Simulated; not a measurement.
# YbBr2, a composed functional: a self-consistent calculation at fixed positions

Program: an electronic-structure code (development build), plane waves with its own PAW datasets. The system is an isolated atom, molecule or cluster in a periodic box.

## Input

Lengths are in Å, energies in eV and positions fractional. Keys for the starting density, mixing and convergence are left out.

```yaml
crystal:
  lattice:
    - [18.034288, 0.0, 0.0]
    - [0.0, 18.034288, 0.0]
    - [0.0, 0.0, 18.034288]
  atoms:
    - { symbol: Yb, position: [0.5, 0.5, 0.5], spin: 1 }
    - { symbol: Br, position: [0.5, 0.5, 0.672564111] }
    - { symbol: Br, position: [0.5, 0.5, 0.327435889] }
kpoints:
  mp_grid: { grid: [1, 1, 1], shift: [0.0, 0.0, 0.0] }
magnetization:
  spin_polarized: true
scf:
  occupations: { method: fermi_dirac }
hamiltonian:
  pseudopotentials: { kind: paw }
  xc: { exchange: r2scan, correlation: pbe }
basis:
  ecutwfc: 500
```

## Result

- Free energy: -19390.6364 eV per cell, -6463.5455 eV per atom (its zero depends on the PAW datasets)
- Energy extrapolated to zero smearing: -19390.6355 eV per cell
- Valence electrons: 38
- k-points at the start of the run: 1
- Spin: collinear, with every site's spin moment under 0.01 μB

Electrons near each atom are the smooth valence density's integral over a sphere (radii in Å: Yb 1.40, Br 1.40). The spheres may overlap, only waves up to 11 Å⁻¹ are summed, and the values aren't ionic charges.

| Atom | Electrons |
|---|---|
| Yb 1 | 21.87 |
| Br 2 | 6.05 |
| Br 3 | 6.05 |

Long-wave Fourier components of the smooth valence density, as its integral over the cell times exp(-iG·r), in electrons:

| h k l | d, Å | Re | Im |
|---|---|---|---|
| 0 0 1 | 18.034 | -29.6 | 0.00 |
| 0 1 0 | 18.034 | -37.3 | 0.00 |
| 1 0 0 | 18.034 | -37.3 | 0.00 |
| 0 1 1 | 12.752 | 29.2 | 0.00 |
| 0 1 -1 | 12.752 | 29.2 | 0.00 |
| 1 0 1 | 12.752 | 29.2 | 0.00 |
| 1 0 -1 | 12.752 | 29.2 | 0.00 |
| 1 1 0 | 12.752 | 36.7 | 0.00 |
| 1 -1 0 | 12.752 | 36.7 | 0.00 |
| 1 1 1 | 10.412 | -28.8 | 0.00 |
| 1 1 -1 | 10.412 | -28.8 | 0.00 |
| 1 -1 1 | 10.412 | -28.8 | 0.00 |
| 1 -1 -1 | 10.412 | -28.8 | 0.00 |
| 0 0 2 | 9.017 | 14.3 | 0.00 |

This state isn't known to be the ground state.
